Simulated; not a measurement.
# VPbK2Se4, B3LYP: a self-consistent calculation at fixed positions

Program: an electronic-structure code (development build), plane waves with its own PAW datasets. The cell is a known structure type with other elements put in, at an estimated volume. It was generated, and needn't be a real material.

## Input

Lengths are in Å, energies in eV and positions fractional. Keys for the starting density, mixing and convergence are left out.

```yaml
crystal:
  lattice:
    - [-4.00992514, 4.00992514, 3.45406953]
    - [4.00992514, -4.00992514, 3.45406953]
    - [4.00992514, 4.00992514, -3.45406953]
  atoms:
    - { symbol: V, position: [0.5, 0.5, 0.0] }
    - { symbol: Pb, position: [0.0, 0.0, 0.0] }
    - { symbol: K, position: [0.5, 0.0, 0.5] }
    - { symbol: K, position: [0.0, 0.5, 0.5] }
    - { symbol: Se, position: [0.5641, 0.5641, 0.6556] }
    - { symbol: Se, position: [0.4359, 0.0915, 0.0] }
    - { symbol: Se, position: [0.9085, 0.9085, 0.3444] }
    - { symbol: Se, position: [0.0915, 0.4359, 0.0] }
kpoints:
  mp_grid: { grid: [2, 2, 2], shift: [0, 0, 0] }
magnetization:
  spin_polarized: false
scf:
  occupations: { method: fermi_dirac }
hamiltonian:
  pseudopotentials: { kind: paw }
  xc: b3lyp
basis:
  ecutwfc: 420
```

## Result

The hybrid ran on the mesh above. Its free energy and density were then corrected to a 4×4×3 mesh, by adding the change that a BLYP run showed between the two meshes.

- Free energy: -39849.1953 eV per cell, -4981.1494 eV per atom (its zero depends on the PAW datasets)
- Valence electrons: 109
- k-points at the start of the run: 4
- Spin: not polarised

Electrons near each atom are the smooth valence density's integral over a sphere (radii in Å: V 1.40, Pb 1.40, K 1.40, Se 1.40). The spheres may overlap, only waves up to 11 Å⁻¹ are summed, and the values aren't ionic charges.

| Atom | Electrons |
|---|---|
| V 1 | 11.89 |
| Pb 2 | 12.09 |
| K 3 | 7.82 |
| K 4 | 7.82 |
| Se 5 | 15.08 |
| Se 6 | 15.08 |
| Se 7 | 15.08 |
| Se 8 | 15.08 |

Long-wave Fourier components of the smooth valence density, as its integral over the cell times exp(-iG·r), in electrons:

| h k l | d, Å | Re | Im |
|---|---|---|---|
| 0 0 1 | 5.671 | 20.5 | 0.00 |
| 1 -1 0 | 5.671 | 20.5 | 0.00 |
| 0 1 0 | 5.234 | -2.18 | 0.00 |
| 0 1 -1 | 5.234 | -2.18 | 0.00 |
| 1 0 0 | 5.234 | -2.18 | 0.00 |
| 1 0 -1 | 5.234 | -2.18 | 0.00 |
| 1 -1 -1 | 4.010 | 3.22 | 0.00 |
| 1 -1 1 | 4.010 | 3.22 | 0.00 |
| 1 1 -1 | 3.454 | -18.3 | 0.00 |
| 1 0 -2 | 3.183 | 0.37 | -33.2 |
| 1 -2 0 | 3.183 | 0.37 | -33.2 |
| 1 -2 1 | 3.183 | 0.37 | -33.2 |
| 2 -1 0 | 3.183 | 0.37 | 33.2 |
| 2 -1 -1 | 3.183 | 0.37 | 33.2 |

This state isn't known to be the ground state.
